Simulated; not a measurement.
# Rb2Lu2O4, PBE: a self-consistent calculation at fixed positions

Program: an electronic-structure code (development build), plane waves with its own PAW datasets. The cell is strained, with displaced atoms. It was generated, and needn't be a real material.

## Input

Lengths are in Å, energies in eV and positions fractional. Keys for the starting density, mixing and convergence are left out.

```yaml
crystal:
  lattice:
    - [5.156222, 2.965372, -0.018531]
    - [-1.732404, 2.989038, 0.011323]
    - [1.690715, 0.996828, 6.53265]
  atoms:
    - { symbol: Rb, position: [0.00304, 0.999164, 0.006575] }
    - { symbol: Rb, position: [0.496792, 0.498447, 0.00333] }
    - { symbol: Lu, position: [0.996661, 0.49989, 0.501198] }
    - { symbol: Lu, position: [0.500444, 0.009338, 0.499677] }
    - { symbol: O, position: [0.276025, 0.495269, 0.671288] }
    - { symbol: O, position: [0.771967, 0.010112, 0.661166] }
    - { symbol: O, position: [0.226939, 0.004793, 0.332934] }
    - { symbol: O, position: [0.712685, 0.497709, 0.333874] }
kpoints:
  mp_grid: { grid: [3, 5, 3], shift: [0.5, 0.0, 0.5] }
magnetization:
  spin_polarized: false
scf:
  occupations: { method: fermi_dirac }
  lower_state_search: "off"
hamiltonian:
  pseudopotentials: { kind: paw }
  xc: pbe
basis:
  ecutwfc: 420
```

## Result

- Free energy: -38280.5046 eV per cell, -4785.0631 eV per atom (its zero depends on the PAW datasets)
- Energy extrapolated to zero smearing: -38280.5046 eV per cell
- Valence electrons: 92
- k-points at the start of the run: 23
- Spin: not polarised

Electrons near each atom are the smooth valence density's integral over a sphere (radii in Å: Rb 1.40, Lu 1.40, O 0.95). The spheres may overlap, only waves up to 11 Å⁻¹ are summed, and the values aren't ionic charges.

| Atom | Electrons |
|---|---|
| Rb 1 | 7.52 |
| Rb 2 | 7.52 |
| Lu 3 | 23.04 |
| Lu 4 | 23.13 |
| O 5 | 5.67 |
| O 6 | 5.70 |
| O 7 | 5.68 |
| O 8 | 5.69 |

Long-wave Fourier components of the smooth valence density, as its integral over the cell times exp(-iG·r), in electrons:

| h k l | d, Å | Re | Im |
|---|---|---|---|
| 0 0 1 | 6.539 | -42.2 | -0.35 |
| 1 0 0 | 5.702 | -0.68 | 0.15 |
| 1 0 1 | 5.072 | 0.35 | -0.71 |
| 1 0 -1 | 3.795 | 0.20 | -1.28 |
| 0 1 0 | 3.455 | -0.03 | -1.81 |
| 0 0 2 | 3.269 | 35.5 | -0.77 |
| 1 0 2 | 3.266 | 0.68 | 0.02 |
| 0 1 1 | 3.063 | -0.02 | 0.92 |
| 0 1 -1 | 3.046 | -0.41 | 1.76 |
| 1 -1 0 | 2.961 | -22.9 | -1.28 |
| 1 1 0 | 2.948 | -22.7 | 0.78 |
| 2 0 1 | 2.938 | -22.5 | -0.65 |
| 1 1 1 | 2.856 | 24.5 | -1.08 |
| 1 -1 1 | 2.855 | 24.6 | 0.35 |

This state isn't known to be the ground state.
